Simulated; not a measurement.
# F4Mn2, a composed functional: a self-consistent calculation at fixed positions

Program: an electronic-structure code (development build), plane waves with its own PAW datasets. The cell matches entry 1530081 of the Crystallography Open Database, at 0.979 times its volume per atom.

## Input

Lengths are in Å, energies in eV and positions fractional. Keys for the starting density, mixing and convergence are left out.

```yaml
crystal:
  lattice:
    - [4.817172, 0.0, 0.0]
    - [0.0, 4.817172, 0.0]
    - [0.0, 0.0, 3.281326]
  atoms:
    - { symbol: F, position: [0.3046, 0.3046, 0.0] }
    - { symbol: F, position: [0.1954, 0.8046, 0.5] }
    - { symbol: F, position: [0.6954, 0.6954, 0.0] }
    - { symbol: F, position: [0.8046, 0.1954, 0.5] }
    - { symbol: Mn, position: [0.0, 0.0, 0.0], spin: 4.5 }
    - { symbol: Mn, position: [0.5, 0.5, 0.5], spin: 4.5 }
kpoints:
  mp_grid: { grid: [2, 2, 3], shift: [0, 0, 0] }
magnetization:
  spin_polarized: true
scf:
  occupations: { method: cold, width: 0.0728 }
  lower_state_search: full
hamiltonian:
  pseudopotentials: { kind: paw }
  xc:
    exchange: pbe
    correlation: pbe
    exx: { coeff: 0.185, omega: 0.336 }
basis:
  ecutwfc: 420
```

## Result

The hybrid ran on the mesh above. Its free energy and density were then corrected to a 4×4×6 mesh, by adding the change that a PBE run showed between the two meshes.

- Free energy: -11034.2085 eV per cell, -1839.0347 eV per atom (its zero depends on the PAW datasets)
- Valence electrons: 58
- Spin: collinear
- Total spin moment of the cell: about 0.0 μB

Electrons near each atom are the smooth valence density's integral over a sphere (radii in Å: F 0.96, Mn 1.40). The spheres may overlap, only waves up to 11 Å⁻¹ are summed, and the values aren't ionic charges. The spin moments are the program's own, from other spheres that don't overlap.

| Atom | Electrons | Spin moment, μB |
|---|---|---|
| F 1 | 6.78 | 0.03 |
| F 2 | 6.78 | -0.03 |
| F 3 | 6.78 | 0.03 |
| F 4 | 6.78 | -0.03 |
| Mn 5 | 14.18 | -4.21 |
| Mn 6 | 14.18 | 4.21 |

Long-wave Fourier components of the smooth valence density, as its integral over the cell times exp(-iG·r), in electrons:

| h k l | d, Å | Re | Im |
|---|---|---|---|
| 1 1 0 | 3.406 | 24.6 | 0.00 |
| 1 -1 0 | 3.406 | 24.6 | 0.00 |
| 0 1 1 | 2.712 | 12.5 | 0.00 |
| 0 1 -1 | 2.712 | 12.5 | 0.00 |
| 1 0 1 | 2.712 | 12.5 | 0.00 |
| 1 0 -1 | 2.712 | 12.5 | 0.00 |
| 0 2 0 | 2.409 | 3.23 | 0.00 |
| 2 0 0 | 2.409 | 3.23 | 0.00 |
| 1 1 1 | 2.363 | -16.8 | 0.00 |
| 1 1 -1 | 2.363 | -16.8 | 0.00 |
| 1 -1 1 | 2.363 | 16.8 | 0.00 |
| 1 -1 -1 | 2.363 | 16.8 | 0.00 |
| 1 2 0 | 2.154 | 10.3 | 0.00 |
| 1 -2 0 | 2.154 | -10.3 | 0.00 |

This state isn't known to be the ground state.
